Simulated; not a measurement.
# CaVO2, B3LYP: a self-consistent calculation at fixed positions

Program: an electronic-structure code (development build), plane waves with its own PAW datasets. The cell is a known structure type with other elements put in, at an estimated volume. It was generated, and needn't be a real material.

## Input

Lengths are in Å, energies in eV and positions fractional. Keys for the starting density, mixing and convergence are left out.

```yaml
crystal:
  lattice:
    - [3.89707149, 0.0, 0.0]
    - [0.0, 3.89707149, 0.0]
    - [0.0, 0.0, 3.21105935]
  atoms:
    - { symbol: Ca, position: [0.5, 0.5, 0.5] }
    - { symbol: V, position: [0.0, 0.0, 0.0], spin: 2.0 }
    - { symbol: O, position: [0.0, 0.5, 0.0] }
    - { symbol: O, position: [0.5, 0.0, 0.0] }
kpoints:
  mp_grid: { grid: [5, 5, 6], shift: [0, 0, 0] }
magnetization:
  spin_polarized: true
scf:
  occupations: { method: fermi_dirac }
hamiltonian:
  pseudopotentials: { kind: paw }
  xc: b3lyp
basis:
  ecutwfc: 420
```

## Result

- Free energy: -5884.3350 eV per cell, -1471.0838 eV per atom (its zero depends on the PAW datasets)
- Energy extrapolated to zero smearing: -5884.3343 eV per cell
- Valence electrons: 35
- k-points at the start of the run: 24
- Spin: collinear
- Total spin moment of the cell: about 2.0 μB

Electrons near each atom are the smooth valence density's integral over a sphere (radii in Å: Ca 1.40, V 1.40, O 0.95). The spheres may overlap, only waves up to 11 Å⁻¹ are summed, and the values aren't ionic charges. The spin moments are the program's own, from other spheres that don't overlap.

| Atom | Electrons | Spin moment, μB |
|---|---|---|
| Ca 1 | 8.53 | 0.01 |
| V 2 | 12.85 | 1.41 |
| O 3 | 5.81 | 0.03 |
| O 4 | 5.81 | 0.03 |

Long-wave Fourier components of the smooth valence density, as its integral over the cell times exp(-iG·r), in electrons:

| h k l | d, Å | Re | Im |
|---|---|---|---|
| 0 1 0 | 3.897 | 2.98 | 0.00 |
| 1 0 0 | 3.897 | 2.98 | 0.00 |
| 0 0 1 | 3.211 | 12.1 | 0.00 |
| 1 1 0 | 2.756 | 4.47 | 0.00 |
| 1 -1 0 | 2.756 | 4.47 | 0.00 |
| 0 1 1 | 2.478 | 11.8 | 0.00 |
| 0 1 -1 | 2.478 | 11.8 | 0.00 |
| 1 0 1 | 2.478 | 11.8 | 0.00 |
| 1 0 -1 | 2.478 | 11.8 | 0.00 |
| 1 1 1 | 2.091 | -4.31 | 0.00 |
| 1 1 -1 | 2.091 | -4.31 | 0.00 |
| 1 -1 1 | 2.091 | -4.31 | 0.00 |
| 1 -1 -1 | 2.091 | -4.31 | 0.00 |
| 0 2 0 | 1.948 | 15.1 | 0.00 |

This state isn't known to be the ground state. A hybrid can settle in a wrong state on a partly filled d or f shell, so these values are doubtful.
